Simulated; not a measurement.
# Si4Se8, PBE: a self-consistent calculation at fixed positions

Program: an electronic-structure code (development build), plane waves with its own PAW datasets. The cell is a slab in vacuum. It was generated, and needn't be a real material.

## Input

Lengths are in Å, energies in eV and positions fractional. Keys for the starting density, mixing and convergence are left out.

```yaml
crystal:
  lattice:
    - [6.552632, 0.0, 0.0]
    - [0.86968, 6.50098, 0.0]
    - [0.0, 0.0, 21.43070898]
  atoms:
    - { symbol: Si, position: [0.39224, 0.610351, 0.45128816] }
    - { symbol: Si, position: [0.860106, 0.119939, 0.64740573] }
    - { symbol: Si, position: [0.119795, 0.859077, 0.35166549] }
    - { symbol: Si, position: [0.607716, 0.367077, 0.55133137] }
    - { symbol: Se, position: [0.27194, 0.988634, 0.43447798] }
    - { symbol: Se, position: [0.741508, 0.492436, 0.64441469] }
    - { symbol: Se, position: [0.226045, 0.522995, 0.3588696] }
    - { symbol: Se, position: [0.710486, 0.020038, 0.55258867] }
    - { symbol: Se, position: [0.722994, 0.52225, 0.45775956] }
    - { symbol: Se, position: [0.217162, 0.053208, 0.65639604] }
    - { symbol: Se, position: [0.792754, 0.982569, 0.34360396] }
    - { symbol: Se, position: [0.263375, 0.480925, 0.53830599] }
kpoints:
  mp_grid: { grid: [3, 3, 1], shift: [0.0, 0.0, 0.0] }
magnetization:
  spin_polarized: false
scf:
  occupations: { method: fermi_dirac }
hamiltonian:
  pseudopotentials: { kind: paw }
  xc: pbe
basis:
  ecutwfc: 420
efield:
  axis: 3
  dipole_correction: true
```

## Result

- Free energy: -46297.0583 eV per cell, -3858.0882 eV per atom (its zero depends on the PAW datasets)
- Energy extrapolated to zero smearing: -46297.0031 eV per cell
- Valence electrons: 144
- k-points at the start of the run: 5
- Spin: not polarised

Electrons near each atom are the smooth valence density's integral over a sphere (radii in Å: Si 1.40, Se 1.40). The spheres may overlap, only waves up to 11 Å⁻¹ are summed, and the values aren't ionic charges.

| Atom | Electrons |
|---|---|
| Si 1 | 3.65 |
| Si 2 | 3.13 |
| Si 3 | 3.58 |
| Si 4 | 3.53 |
| Se 5 | 15.00 |
| Se 6 | 14.94 |
| Se 7 | 15.10 |
| Se 8 | 15.01 |
| Se 9 | 15.11 |
| Se 10 | 14.81 |
| Se 11 | 14.93 |
| Se 12 | 15.11 |

Long-wave Fourier components of the smooth valence density, as its integral over the cell times exp(-iG·r), in electrons:

| h k l | d, Å | Re | Im |
|---|---|---|---|
| 0 0 1 | 21.431 | -110 | -1.34 |
| 0 0 2 | 10.715 | 34.6 | 2.58 |
| 0 0 3 | 7.144 | 23.5 | -3.10 |
| 0 1 0 | 6.501 | -0.79 | -2.33 |
| 1 0 0 | 6.495 | -1.47 | -0.35 |
| 0 1 1 | 6.221 | 18.7 | 0.02 |
| 0 1 -1 | 6.221 | -9.01 | 2.93 |
| 1 0 1 | 6.216 | -0.31 | -2.99 |
| 1 0 -1 | 6.216 | 12.0 | 3.54 |
| 0 1 2 | 5.558 | -29.9 | 1.70 |
| 0 1 -2 | 5.558 | 5.60 | -1.32 |
| 1 0 2 | 5.554 | -1.85 | 4.11 |
| 1 0 -2 | 5.554 | -26.5 | -3.71 |
| 0 0 4 | 5.358 | -30.5 | 2.07 |

This state isn't known to be the ground state.
